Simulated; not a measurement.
# YTe2, r2SCAN: a self-consistent calculation at fixed positions

Program: an electronic-structure code (development build), plane waves with its own PAW datasets. The cell is a known structure type with other elements put in, at an estimated volume. It was generated, and needn't be a real material.

## Input

Lengths are in Å, energies in eV and positions fractional. Keys for the starting density, mixing and convergence are left out.

```yaml
crystal:
  lattice:
    - [2.193224, 3.798771, 0.0]
    - [-2.193224, 3.798771, 0.0]
    - [0.0, 0.0, 5.113079]
  atoms:
    - { symbol: "Y", position: [0.0, 0.0, 0.0] }
    - { symbol: Te, position: [0.3333, 0.3334, 0.5] }
    - { symbol: Te, position: [0.6666, 0.6667, 0.5] }
kpoints:
  mp_grid: { grid: [5, 5, 4], shift: [0.0, 0.0, 0.0] }
magnetization:
  spin_polarized: false
scf:
  occupations: { method: fermi_dirac, width: 0.034 }
  lower_state_search: "off"
hamiltonian:
  pseudopotentials: { kind: paw }
  xc: r2scan
basis:
  ecutwfc: 500
```

## Result

- Free energy: -17846.0429 eV per cell, -5948.6810 eV per atom (its zero depends on the PAW datasets)
- Energy extrapolated to zero smearing: -17846.0371 eV per cell
- Valence electrons: 43
- k-points at the start of the run: 27
- Spin: not polarised

Electrons near each atom are the smooth valence density's integral over a sphere (radii in Å: Y 1.40, Te 1.40). The spheres may overlap, only waves up to 11 Å⁻¹ are summed, and the values aren't ionic charges.

| Atom | Electrons |
|---|---|
| Y 1 | 8.66 |
| Te 2 | 14.52 |
| Te 3 | 14.52 |

Long-wave Fourier components of the smooth valence density, as its integral over the cell times exp(-iG·r), in electrons:

| h k l | d, Å | Re | Im |
|---|---|---|---|
| 0 0 1 | 5.113 | -17.9 | 0.00 |
| 1 0 0 | 3.799 | -4.74 | 0.00 |
| 0 1 0 | 3.799 | -4.74 | 0.00 |
| 1 1 0 | 3.799 | -4.74 | 0.00 |
| 1 0 1 | 3.049 | 14.7 | 0.00 |
| 1 0 -1 | 3.049 | 14.7 | 0.00 |
| 0 1 1 | 3.049 | 14.7 | 0.00 |
| 0 1 -1 | 3.049 | 14.7 | 0.00 |
| 1 1 1 | 3.049 | 14.7 | 0.00 |
| 1 1 -1 | 3.049 | 14.7 | 0.00 |
| 0 0 2 | 2.557 | 20.3 | 0.00 |
| 1 -1 0 | 2.193 | 17.0 | 0.01 |
| 1 2 0 | 2.193 | 17.0 | 0.00 |
| 2 1 0 | 2.193 | 17.0 | 0.00 |

This state isn't known to be the ground state.
